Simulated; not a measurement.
# Br2Yb2O2, PBE: a self-consistent calculation at fixed positions

Program: an electronic-structure code (development build), plane waves with its own PAW datasets. The cell is a known structure type with other elements put in, then strained and with its atoms displaced. It was generated, and needn't be a real material.

## Input

Lengths are in Å, energies in eV and positions fractional. Keys for the starting density, mixing and convergence are left out.

```yaml
crystal:
  lattice:
    - [4.108509, -0.012111, -0.004237]
    - [-0.012111, 4.186961, -0.005521]
    - [-0.007105, -0.00926, 6.848419]
  atoms:
    - { symbol: Br, position: [0.238284, 0.257674, 0.633858] }
    - { symbol: Br, position: [0.751322, 0.75745, 0.363496] }
    - { symbol: Yb, position: [0.253515, 0.242042, 0.174047] }
    - { symbol: Yb, position: [0.751326, 0.756947, 0.825944] }
    - { symbol: O, position: [0.245935, 0.740722, 0.004143] }
    - { symbol: O, position: [0.736691, 0.261346, 0.004091] }
kpoints:
  mp_grid: { grid: [5, 4, 3], shift: [0.5, 0.5, 0.0] }
magnetization:
  spin_polarized: false
scf:
  occupations: { method: fermi_dirac }
  lower_state_search: "off"
hamiltonian:
  pseudopotentials: { kind: paw }
  xc: pbe
basis:
  ecutwfc: 420
```

## Result

- Free energy: -34299.7092 eV per cell, -5716.6182 eV per atom (its zero depends on the PAW datasets)
- Energy extrapolated to zero smearing: -34299.4593 eV per cell
- Valence electrons: 74
- k-points at the start of the run: 30
- Spin: not polarised

Electrons near each atom are the smooth valence density's integral over a sphere (radii in Å: Br 1.40, Yb 1.40, O 0.95). The spheres may overlap, only waves up to 11 Å⁻¹ are summed, and the values aren't ionic charges.

| Atom | Electrons |
|---|---|
| Br 1 | 6.11 |
| Br 2 | 6.11 |
| Yb 3 | 21.88 |
| Yb 4 | 21.85 |
| O 5 | 5.59 |
| O 6 | 5.59 |

Long-wave Fourier components of the smooth valence density, as the integral over the cell of the density times exp(-iG·r), in electrons:

| h k l | d, Å | Re | Im |
|---|---|---|---|
| 0 0 1 | 6.848 | 23.7 | -0.37 |
| 0 1 0 | 4.187 | 1.10 | 0.01 |
| 1 0 0 | 4.109 | -0.20 | 0.00 |
| 0 1 -1 | 3.576 | 26.2 | 0.41 |
| 0 1 1 | 3.568 | -25.9 | -0.31 |
| 1 0 -1 | 3.526 | 25.4 | -0.65 |
| 1 0 1 | 3.520 | -26.6 | 0.69 |
| 0 0 2 | 3.424 | -11.3 | -0.52 |
| 1 -1 0 | 2.941 | 28.8 | -0.70 |
| 1 1 0 | 2.924 | -28.7 | 0.90 |
| 1 -1 1 | 2.703 | 1.03 | -0.81 |
| 1 -1 -1 | 2.702 | 4.25 | -1.23 |
| 1 1 -1 | 2.692 | -1.68 | 0.72 |
| 1 1 1 | 2.686 | -3.57 | 0.35 |

This state isn't known to be the ground state.
